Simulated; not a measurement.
# InORb2F6, PBE: a self-consistent calculation at fixed positions

Program: an electronic-structure code (development build), plane waves with its own PAW datasets. The cell is a known structure type with other elements put in, then strained and with its atoms displaced. It was generated, and needn't be a real material.

## Input

Lengths are in Å, energies in eV and positions fractional. Keys for the starting density, mixing and convergence are left out.

```yaml
crystal:
  lattice:
    - [-0.015124, 6.228805, -0.001566]
    - [6.185841, -0.015124, -0.017741]
    - [3.097931, 3.107951, -4.363749]
  atoms:
    - { symbol: In, position: [0.003925, 0.966665, 0.016711] }
    - { symbol: O, position: [0.447758, 0.465005, 0.016474] }
    - { symbol: Rb, position: [0.713898, 0.218285, 0.567803] }
    - { symbol: Rb, position: [0.195653, 0.674907, 0.574448] }
    - { symbol: F, position: [0.24079, 0.794992, 0.022418] }
    - { symbol: F, position: [0.813582, 0.748045, 0.979203] }
    - { symbol: F, position: [0.774429, 0.218469, 0.972691] }
    - { symbol: F, position: [0.190082, 0.284098, 0.979452] }
    - { symbol: F, position: [0.208256, 0.212081, 0.613391] }
    - { symbol: F, position: [0.809277, 0.816488, 0.415137] }
kpoints:
  mp_grid: { grid: [4, 4, 4], shift: [0.5, 0.5, 0.0] }
magnetization:
  spin_polarized: false
scf:
  occupations: { method: fermi_dirac }
  lower_state_search: "off"
hamiltonian:
  pseudopotentials: { kind: paw }
  xc: pbe
basis:
  ecutwfc: 420
```

## Result

- Free energy: -17545.6438 eV per cell, -1754.5644 eV per atom (its zero depends on the PAW datasets)
- Energy extrapolated to zero smearing: -17545.5151 eV per cell
- Valence electrons: 79
- k-points at the start of the run: 32
- Spin: not polarised

Electrons near each atom are the smooth valence density's integral over a sphere (radii in Å: In 1.40, O 0.95, Rb 1.40, F 0.96). The spheres may overlap, only waves up to 11 Å⁻¹ are summed, and the values aren't ionic charges.

| Atom | Electrons |
|---|---|
| In 1 | 13.21 |
| O 2 | 5.03 |
| Rb 3 | 7.46 |
| Rb 4 | 7.50 |
| F 5 | 6.77 |
| F 6 | 6.71 |
| F 7 | 6.64 |
| F 8 | 6.61 |
| F 9 | 6.80 |
| F 10 | 6.80 |

Long-wave Fourier components of the smooth valence density, as its integral over the cell times exp(-iG·r), in electrons:

| h k l | d, Å | Re | Im |
|---|---|---|---|
| 1 0 1 | 5.067 | 12.5 | -2.24 |
| 1 0 0 | 5.065 | 16.2 | -2.02 |
| 0 1 1 | 5.057 | 13.6 | -0.56 |
| 0 1 0 | 5.029 | 8.87 | 0.07 |
| 1 -1 0 | 4.400 | 14.1 | 0.42 |
| 1 1 1 | 4.378 | 14.7 | -3.16 |
| 0 0 1 | 4.354 | 18.5 | 6.39 |
| 2 0 1 | 3.114 | 11.9 | 0.01 |
| 1 -1 -1 | 3.101 | 10.7 | 1.89 |
| 1 1 2 | 3.094 | 10.7 | -0.30 |
| 0 2 1 | 3.093 | 10.6 | 4.09 |
| 1 -1 1 | 3.089 | 8.65 | -4.17 |
| 1 1 0 | 3.080 | 9.65 | 10.1 |
| 2 -1 0 | 2.656 | 9.71 | -2.46 |

This state isn't known to be the ground state.
